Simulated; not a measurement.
# MnN3H9, PBE: a self-consistent calculation at fixed positions

Program: an electronic-structure code (development build), plane waves with its own PAW datasets. The system is an isolated atom, molecule or cluster in a periodic box.

## Input

Lengths are in Å, energies in eV and positions fractional. Keys for the starting density, mixing and convergence are left out.

```yaml
crystal:
  lattice:
    - [13.92829, 0.0, 0.0]
    - [0.0, 13.92829, 0.0]
    - [0.0, 0.0, 13.92829]
  atoms:
    - { symbol: Mn, position: [0.5, 0.5, 0.5], spin: 4.5 }
    - { symbol: "N", position: [0.62906527, 0.5, 0.553022183] }
    - { symbol: H, position: [0.627488819, 0.5, 0.626237462] }
    - { symbol: H, position: [0.66643247, 0.440831243, 0.531441801] }
    - { symbol: H, position: [0.66643247, 0.559168757, 0.531441801] }
    - { symbol: "N", position: [0.435467365, 0.611773803, 0.553022183] }
    - { symbol: H, position: [0.436255591, 0.610408556, 0.626237462] }
    - { symbol: H, position: [0.468025411, 0.673719126, 0.531441801] }
    - { symbol: H, position: [0.365542118, 0.614550369, 0.531441801] }
    - { symbol: "N", position: [0.435467365, 0.388226197, 0.553022183] }
    - { symbol: H, position: [0.436255591, 0.389591444, 0.626237462] }
    - { symbol: H, position: [0.365542118, 0.385449631, 0.531441801] }
    - { symbol: H, position: [0.468025411, 0.326280874, 0.531441801] }
kpoints:
  mp_grid: { grid: [1, 1, 1], shift: [0.0, 0.0, 0.0] }
magnetization:
  spin_polarized: true
scf:
  occupations: { method: fermi_dirac }
hamiltonian:
  pseudopotentials: { kind: paw }
  xc: pbe
basis:
  ecutwfc: 420
```

## Result

- Free energy: -5193.0343 eV per cell, -399.4642 eV per atom (its zero depends on the PAW datasets)
- Energy extrapolated to zero smearing: -5193.0075 eV per cell
- Valence electrons: 39
- k-points at the start of the run: 1
- Spin: collinear
- Total spin moment of the cell: about 4.9 μB

Electrons near each atom are the smooth valence density's integral over a sphere (radii in Å: Mn 1.40, N 1.02, H 0.66). The spheres may overlap, only waves up to 11 Å⁻¹ are summed, and the values aren't ionic charges. The spin moments are the program's own, from other spheres that don't overlap.

| Atom | Electrons | Spin moment, μB |
|---|---|---|
| Mn 1 | 14.81 | 3.40 |
| N 2 | 5.55 | 0.01 |
| H 3 | 0.95 | 0.01 |
| H 4 | 0.95 | 0.01 |
| H 5 | 0.95 | 0.01 |
| N 6 | 5.55 | 0.01 |
| H 7 | 0.95 | 0.01 |
| H 8 | 0.95 | 0.01 |
| H 9 | 0.95 | 0.01 |
| N 10 | 5.55 | 0.01 |
| H 11 | 0.95 | 0.01 |
| H 12 | 0.95 | 0.01 |
| H 13 | 0.95 | 0.01 |

Long-wave Fourier components of the smooth valence density, as its integral over the cell times exp(-iG·r), in electrons:

| h k l | d, Å | Re | Im |
|---|---|---|---|
| 0 0 1 | 13.928 | -36.2 | 7.81 |
| 0 1 0 | 13.928 | -33.7 | 0.00 |
| 1 0 0 | 13.928 | -33.7 | -0.52 |
| 0 1 1 | 9.849 | 31.4 | -6.30 |
| 0 1 -1 | 9.849 | 31.4 | 6.30 |
| 1 0 1 | 9.849 | 31.6 | -5.82 |
| 1 0 -1 | 9.849 | 31.3 | 6.77 |
| 1 1 0 | 9.849 | 29.2 | -0.96 |
| 1 -1 0 | 9.849 | 29.2 | -0.96 |
| 1 1 1 | 8.041 | -27.0 | 5.86 |
| 1 1 -1 | 8.041 | -27.6 | -4.10 |
| 1 -1 1 | 8.041 | -27.0 | 5.86 |
| 1 -1 -1 | 8.041 | -27.6 | -4.10 |
| 0 0 2 | 6.964 | 29.4 | -13.0 |

This state isn't known to be the ground state.
